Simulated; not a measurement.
# Ba2Cu3Br2O4, PBE: a self-consistent calculation at fixed positions

Program: an electronic-structure code (development build), plane waves with its own PAW datasets. The cell matches entry 2002310 of the Crystallography Open Database, at 1.034 times its volume per atom.

## Input

Lengths are in Å, energies in eV and positions fractional. Keys for the starting density, mixing and convergence are left out.

```yaml
crystal:
  lattice:
    - [0.0, 5.603042, 0.0]
    - [5.603042, 0.0, 0.0]
    - [2.801521, 2.801521, -7.362337]
  atoms:
    - { symbol: Ba, position: [0.365, 0.365, 0.27] }
    - { symbol: Ba, position: [0.635, 0.635, 0.73] }
    - { symbol: Cu, position: [0.5, 0.0, 0.0] }
    - { symbol: Cu, position: [0.0, 0.5, 0.0] }
    - { symbol: Cu, position: [0.0, 0.0, 0.0] }
    - { symbol: Br, position: [0.75, 0.25, 0.5] }
    - { symbol: Br, position: [0.25, 0.75, 0.5] }
    - { symbol: O, position: [0.25, 0.25, 0.0] }
    - { symbol: O, position: [0.25, 0.75, 0.0] }
    - { symbol: O, position: [0.75, 0.75, 0.0] }
    - { symbol: O, position: [0.75, 0.25, 0.0] }
kpoints:
  mp_grid: { grid: [4, 4, 3], shift: [0.0, 0.0, 0.5] }
magnetization:
  spin_polarized: false
scf:
  occupations: { method: fermi_dirac }
  lower_state_search: "off"
hamiltonian:
  pseudopotentials: { kind: paw }
  xc: pbe
basis:
  ecutwfc: 420
```

## Result

- Free energy: -39616.6106 eV per cell, -3601.5101 eV per atom (its zero depends on the PAW datasets)
- Energy extrapolated to zero smearing: -39616.5436 eV per cell
- Valence electrons: 115
- k-points at the start of the run: 17
- Spin: not polarised

Electrons near each atom are the smooth valence density's integral over a sphere (radii in Å: Ba 1.40, Cu 1.40, Br 1.40, O 0.95). The spheres may overlap, only waves up to 11 Å⁻¹ are summed, and the values aren't ionic charges.

| Atom | Electrons |
|---|---|
| Ba 1 | 7.34 |
| Ba 2 | 7.34 |
| Cu 3 | 18.88 |
| Cu 4 | 18.88 |
| Cu 5 | 18.84 |
| Br 6 | 6.15 |
| Br 7 | 6.15 |
| O 8 | 5.63 |
| O 9 | 5.63 |
| O 10 | 5.63 |
| O 11 | 5.63 |

Long-wave Fourier components of the smooth valence density, as its integral over the cell times exp(-iG·r), in electrons:

| h k l | d, Å | Re | Im |
|---|---|---|---|
| 0 0 1 | 7.362 | 62.8 | 0.00 |
| 0 1 0 | 5.237 | 8.27 | 0.00 |
| 0 1 1 | 5.237 | 8.27 | 0.00 |
| 1 0 0 | 5.237 | 8.27 | 0.00 |
| 1 0 1 | 5.237 | 8.27 | 0.00 |
| 1 1 1 | 3.962 | -14.3 | 0.00 |
| 1 -1 0 | 3.962 | -14.3 | 0.00 |
| 0 1 2 | 3.692 | 23.4 | 0.00 |
| 0 1 -1 | 3.692 | 23.4 | 0.00 |
| 1 0 2 | 3.692 | 23.4 | 0.00 |
| 1 0 -1 | 3.692 | 23.4 | 0.00 |
| 0 0 2 | 3.681 | 65.6 | 0.00 |
| 1 1 0 | 3.489 | -9.06 | 0.00 |
| 1 1 2 | 3.489 | -9.06 | 0.00 |

This state isn't known to be the ground state.
